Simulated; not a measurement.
# SbMn2Na3O6, PBE: a self-consistent calculation at fixed positions

Program: an electronic-structure code (development build), plane waves with its own PAW datasets. The cell is strained, with displaced atoms. It was generated, and needn't be a real material.

## Input

Lengths are in Å, energies in eV and positions fractional. Keys for the starting density, mixing and convergence are left out.

```yaml
crystal:
  lattice:
    - [2.760164, 4.758791, 0.111474]
    - [2.893548, -4.836, -0.054246]
    - [1.857061, -0.12049, -5.408219]
  atoms:
    - { symbol: Sb, position: [0.051866, 0.065265, 0.981305] }
    - { symbol: Mn, position: [0.606538, 0.292459, 0.967391] }
    - { symbol: Mn, position: [0.321598, 0.670804, 0.005717] }
    - { symbol: Na, position: [0.503552, 0.507708, 0.525268] }
    - { symbol: Na, position: [0.850168, 0.210446, 0.462876] }
    - { symbol: Na, position: [0.13572, 0.785528, 0.494456] }
    - { symbol: O, position: [0.656197, 0.968231, 0.144222] }
    - { symbol: O, position: [0.055592, 0.359426, 0.811369] }
    - { symbol: O, position: [0.370301, 0.050097, 0.831926] }
    - { symbol: O, position: [0.957096, 0.652188, 0.204764] }
    - { symbol: O, position: [0.759306, 0.727157, 0.805289] }
    - { symbol: O, position: [0.181888, 0.230011, 0.163288] }
kpoints:
  mp_grid: { grid: [4, 4, 4], shift: [0.5, 0.0, 0.5] }
magnetization:
  spin_polarized: false
scf:
  occupations: { method: fermi_dirac }
  lower_state_search: "off"
hamiltonian:
  pseudopotentials: { kind: paw }
  xc: pbe
basis:
  ecutwfc: 420
```

## Result

- Free energy: -22137.4142 eV per cell, -1844.7845 eV per atom (its zero depends on the PAW datasets)
- Energy extrapolated to zero smearing: -22137.2312 eV per cell
- Valence electrons: 108
- k-points at the start of the run: 32
- Spin: not polarised

Electrons near each atom are the smooth valence density's integral over a sphere (radii in Å: Sb 1.40, Mn 1.40, Na 1.40, O 0.95). The spheres may overlap, only waves up to 11 Å⁻¹ are summed, and the values aren't ionic charges.

| Atom | Electrons |
|---|---|
| Sb 1 | 15.72 |
| Mn 2 | 15.00 |
| Mn 3 | 14.43 |
| Na 4 | 8.37 |
| Na 5 | 8.38 |
| Na 6 | 8.48 |
| O 7 | 5.69 |
| O 8 | 5.86 |
| O 9 | 5.86 |
| O 10 | 5.62 |
| O 11 | 5.56 |
| O 12 | 6.16 |

Long-wave Fourier components of the smooth valence density, as its integral over the cell times exp(-iG·r), in electrons:

| h k l | d, Å | Re | Im |
|---|---|---|---|
| 0 0 1 | 5.424 | 29.2 | 3.44 |
| 1 -1 0 | 4.794 | -0.11 | 0.14 |
| 0 1 0 | 4.712 | 0.79 | -5.42 |
| 1 0 0 | 4.653 | 3.61 | -5.82 |
| 0 1 1 | 4.224 | 11.1 | -9.27 |
| 1 0 1 | 4.085 | -4.95 | -13.1 |
| 1 -1 -1 | 3.656 | -2.99 | -1.56 |
| 1 -1 1 | 3.531 | 5.45 | 4.63 |
| 1 0 -1 | 3.155 | -5.48 | -1.51 |
| 0 1 -1 | 3.131 | 5.05 | -4.16 |
| 1 1 1 | 2.777 | 2.81 | -0.57 |
| 1 -2 0 | 2.764 | 0.49 | 3.12 |
| 2 -1 0 | 2.728 | 6.73 | 4.81 |
| 0 1 2 | 2.721 | 5.39 | -1.66 |

This state isn't known to be the ground state.
